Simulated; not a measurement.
# Ce2BiN2, r2SCAN with spin-orbit coupling: a self-consistent calculation at fixed positions

Program: an electronic-structure code (development build), plane waves with its own PAW datasets. The cell is a known structure type with other elements put in, then strained and with its atoms displaced. It was generated, and needn't be a real material.

## Input

Lengths are in Å, energies in eV and positions fractional. Keys for the starting density, mixing and convergence are left out.

```yaml
crystal:
  lattice:
    - [0.105395, 3.950654, 0.060118]
    - [4.249541, 0.105395, 0.000325]
    - [2.176914, 1.925671, -7.198805]
  atoms:
    - { symbol: Ce, position: [0.316936, 0.307069, 0.349425], spin: 1, spin_axis: [0.28041, 0.24805, -0.92728] }
    - { symbol: Ce, position: [0.6176, 0.635128, 0.725574], spin: 1, spin_axis: [0.28041, 0.24805, -0.92728] }
    - { symbol: Bi, position: [0.041082, 0.035904, 0.988834] }
    - { symbol: "N", position: [0.187016, 0.755597, 0.513311] }
    - { symbol: "N", position: [0.765889, 0.222513, 0.493718] }
kpoints:
  mp_grid: { grid: [5, 5, 3], shift: [0.0, 0.0, 0.0] }
magnetization:
  noncollinear: true
  spin_orbit: true
scf:
  occupations: { method: fermi_dirac }
hamiltonian:
  pseudopotentials: { kind: paw_fr }
  xc: r2scan
basis:
  ecutwfc: 500
```

## Result

- Free energy: -26302.3266 eV per cell, -5260.4653 eV per atom (its zero depends on the PAW datasets)
- Energy extrapolated to zero smearing: -26302.2661 eV per cell
- Valence electrons: 49
- k-points at the start of the run: 75
- Spin: spinor wavefunctions, with every site's spin moment under 0.01 μB

Electrons near each atom are the smooth valence density's integral over a sphere (radii in Å: Ce 1.40, Bi 1.40, N 1.02). The spheres may overlap, only waves up to 11 Å⁻¹ are summed, and the values aren't ionic charges.

| Atom | Electrons |
|---|---|
| Ce 1 | 9.42 |
| Ce 2 | 9.20 |
| Bi 3 | 12.95 |
| N 4 | 4.70 |
| N 5 | 4.77 |

Long-wave Fourier components of the smooth valence density, as its integral over the cell times exp(-iG·r), in electrons:

| h k l | d, Å | Re | Im |
|---|---|---|---|
| 0 0 1 | 7.227 | -3.69 | 2.88 |
| 0 1 1 | 4.074 | 0.84 | -1.25 |
| 0 1 0 | 4.072 | 4.20 | -3.56 |
| 1 0 0 | 3.835 | 4.41 | -3.80 |
| 1 0 1 | 3.778 | 1.69 | -1.84 |
| 0 0 2 | 3.613 | 9.85 | 4.87 |
| 0 1 2 | 3.187 | 19.4 | -3.45 |
| 0 1 -1 | 3.183 | 16.8 | 1.52 |
| 1 0 -1 | 3.098 | 14.0 | 0.94 |
| 1 0 2 | 3.010 | 17.4 | -3.20 |
| 1 1 1 | 2.967 | 9.17 | -3.12 |
| 1 -1 0 | 2.819 | 9.16 | -0.54 |
| 1 1 0 | 2.766 | 9.72 | -3.13 |
| 1 1 2 | 2.724 | 10.1 | -1.05 |

This state isn't known to be the ground state. An open f shell has many self-consistent states, and a run often ends in a higher one.
